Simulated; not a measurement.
# Pb2Te2O7, r2SCAN: a self-consistent calculation at fixed positions

Program: an electronic-structure code (development build), plane waves with its own PAW datasets. The cell is a crystal's, with a point defect. It was generated, and needn't be a real material.

## Input

Lengths are in Å, energies in eV and positions fractional. Keys for the starting density, mixing and convergence are left out.

```yaml
crystal:
  lattice:
    - [-0.012374, 5.052465, -0.098846]
    - [5.417858, -0.013543, 0.223902]
    - [-1.955409, 2.649125, -6.136664]
  atoms:
    - { symbol: Pb, position: [0.761674, 0.252895, 0.981791] }
    - { symbol: Pb, position: [0.263498, 0.76302, 0.003116] }
    - { symbol: Te, position: [0.97086, 0.52696, 0.487947] }
    - { symbol: Te, position: [0.490634, 0.021979, 0.499042] }
    - { symbol: O, position: [0.031774, 0.420673, 0.181413] }
    - { symbol: O, position: [0.228986, 0.085098, 0.821845] }
    - { symbol: O, position: [0.985668, 0.554523, 0.781332] }
    - { symbol: O, position: [0.73996, 0.915937, 0.190219] }
    - { symbol: O, position: [0.38558, 0.688272, 0.403255] }
    - { symbol: O, position: [0.26077, 0.184857, 0.411456] }
    - { symbol: O, position: [0.649523, 0.319598, 0.600513] }
kpoints:
  mp_grid: { grid: [4, 4, 3], shift: [0.0, 0.0, 0.0] }
magnetization:
  spin_polarized: false
scf:
  occupations: { method: tetrahedron }
  lower_state_search: "off"
hamiltonian:
  pseudopotentials: { kind: paw }
  xc: r2scan
basis:
  ecutwfc: 500
```

## Result

- Free energy: -41803.0075 eV per cell, -3800.2734 eV per atom (its zero depends on the PAW datasets)
- Valence electrons: 102
- k-points at the start of the run: 26
- Spin: not polarised

Electrons near each atom are the smooth valence density's integral over a sphere (radii in Å: Pb 1.40, Te 1.40, O 0.95). The spheres may overlap, only waves up to 11 Å⁻¹ are summed, and the values aren't ionic charges.

| Atom | Electrons |
|---|---|
| Pb 1 | 11.87 |
| Pb 2 | 11.77 |
| Te 3 | 14.35 |
| Te 4 | 15.24 |
| O 5 | 5.72 |
| O 6 | 5.68 |
| O 7 | 5.65 |
| O 8 | 5.70 |
| O 9 | 5.76 |
| O 10 | 5.81 |
| O 11 | 5.83 |

Long-wave Fourier components of the smooth valence density, as its integral over the cell times exp(-iG·r), in electrons:

| h k l | d, Å | Re | Im |
|---|---|---|---|
| 0 0 1 | 5.998 | -9.66 | -2.63 |
| 0 1 0 | 5.091 | -2.10 | -5.27 |
| 0 1 -1 | 4.776 | -2.45 | 4.16 |
| 1 0 1 | 4.720 | 9.41 | 3.17 |
| 1 0 0 | 4.590 | 3.09 | -3.56 |
| 1 -1 1 | 3.706 | 18.2 | 5.57 |
| 1 1 0 | 3.672 | -13.4 | -5.12 |
| 0 1 1 | 3.354 | 7.45 | 0.98 |
| 1 1 1 | 3.260 | 29.9 | 3.47 |
| 1 0 2 | 3.196 | 4.04 | -1.83 |
| 1 -1 0 | 3.196 | -36.6 | -5.19 |
| 1 -1 2 | 3.111 | -26.3 | -2.81 |
| 0 1 -2 | 3.091 | 2.67 | -3.72 |
| 1 0 -1 | 3.077 | 8.06 | 0.27 |

This state isn't known to be the ground state.
